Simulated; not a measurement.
# F8Ni4, PBE +U: a self-consistent calculation at fixed positions

Program: an electronic-structure code (development build), plane waves with its own PAW datasets. The cell matches entry 2100984 of the Crystallography Open Database, at 0.965 times its volume per atom.

## Input

Lengths are in Å, energies in eV and positions fractional. Keys for the starting density, mixing and convergence are left out.

```yaml
crystal:
  lattice:
    - [4.59466456, 0.0, 0.0]
    - [0.0, 9.18932912, 0.0]
    - [0.0, 0.0, 3.04710145]
  atoms:
    - { symbol: F, position: [0.30369, 0.151845, 0.0] }
    - { symbol: F, position: [0.30369, 0.651845, 0.0] }
    - { symbol: F, position: [0.19631, 0.401845, 0.5] }
    - { symbol: F, position: [0.19631, 0.901845, 0.5] }
    - { symbol: F, position: [0.69631, 0.348155, 0.0] }
    - { symbol: F, position: [0.69631, 0.848155, 0.0] }
    - { symbol: F, position: [0.80369, 0.098155, 0.5] }
    - { symbol: F, position: [0.80369, 0.598155, 0.5] }
    - { symbol: Ni, position: [0.0, 0.0, 0.0] }
    - { symbol: Ni, position: [0.0, 0.5, 0.0] }
    - { symbol: Ni, position: [0.5, 0.25, 0.5] }
    - { symbol: Ni, position: [0.5, 0.75, 0.5] }
kpoints:
  mp_grid: { grid: [4, 2, 6], shift: [0.5, 0.5, 0.5] }
magnetization:
  spin_polarized: true
scf:
  occupations: { method: fermi_dirac }
hamiltonian:
  pseudopotentials: { kind: paw }
  xc: pbe
  hubbard:
    projectors: all-electron-ortho-atomic
    sites: [{ species: Ni, l: d, u_eff: 4.46 }]
basis:
  ecutwfc: 420
```

## Result

- Free energy: -29821.4671 eV per cell, -2485.1223 eV per atom (its zero depends on the PAW datasets)
- Energy extrapolated to zero smearing: -29821.4671 eV per cell
- Valence electrons: 128
- k-points at the start of the run: 24 (the crystal's symmetry wasn't imposed)
- Spin: collinear
- Total spin moment of the cell: about 0.0 μB

Electrons near each atom are the smooth valence density's integral over a sphere (radii in Å: F 0.96, Ni 1.38). The spheres may overlap, only waves up to 11 Å⁻¹ are summed, and the values aren't ionic charges. The spin moments are the program's own, from other spheres that don't overlap.

| Atom | Electrons | Spin moment, μB |
|---|---|---|
| F 1 | 6.75 | 0.03 |
| F 2 | 6.75 | 0.03 |
| F 3 | 6.75 | -0.03 |
| F 4 | 6.75 | -0.03 |
| F 5 | 6.75 | 0.03 |
| F 6 | 6.75 | 0.03 |
| F 7 | 6.75 | -0.03 |
| F 8 | 6.75 | -0.03 |
| Ni 9 | 17.75 | -1.71 |
| Ni 10 | 17.75 | -1.71 |
| Ni 11 | 17.75 | 1.71 |
| Ni 12 | 17.75 | 1.71 |

Long-wave Fourier components of the smooth valence density, as its integral over the cell times exp(-iG·r), in electrons:

| h k l | d, Å | Re | Im |
|---|---|---|---|
| 1 2 0 | 3.249 | 60.3 | 0.00 |
| 1 -2 0 | 3.249 | 60.3 | 0.00 |
| 0 2 1 | 2.539 | 36.2 | 0.00 |
| 0 2 -1 | 2.539 | 36.2 | 0.00 |
| 1 0 1 | 2.539 | 36.2 | 0.00 |
| 1 0 -1 | 2.539 | 36.2 | 0.00 |
| 0 4 0 | 2.297 | 18.0 | 0.00 |
| 2 0 0 | 2.297 | 18.0 | 0.00 |
| 1 2 1 | 2.223 | -31.6 | 0.00 |
| 1 2 -1 | 2.223 | -31.6 | 0.00 |
| 1 -2 1 | 2.223 | 31.6 | 0.00 |
| 1 -2 -1 | 2.223 | 31.6 | 0.00 |
| 1 4 0 | 2.055 | 19.4 | 0.00 |
| 1 -4 0 | 2.055 | -19.4 | 0.00 |

This state isn't known to be the ground state.
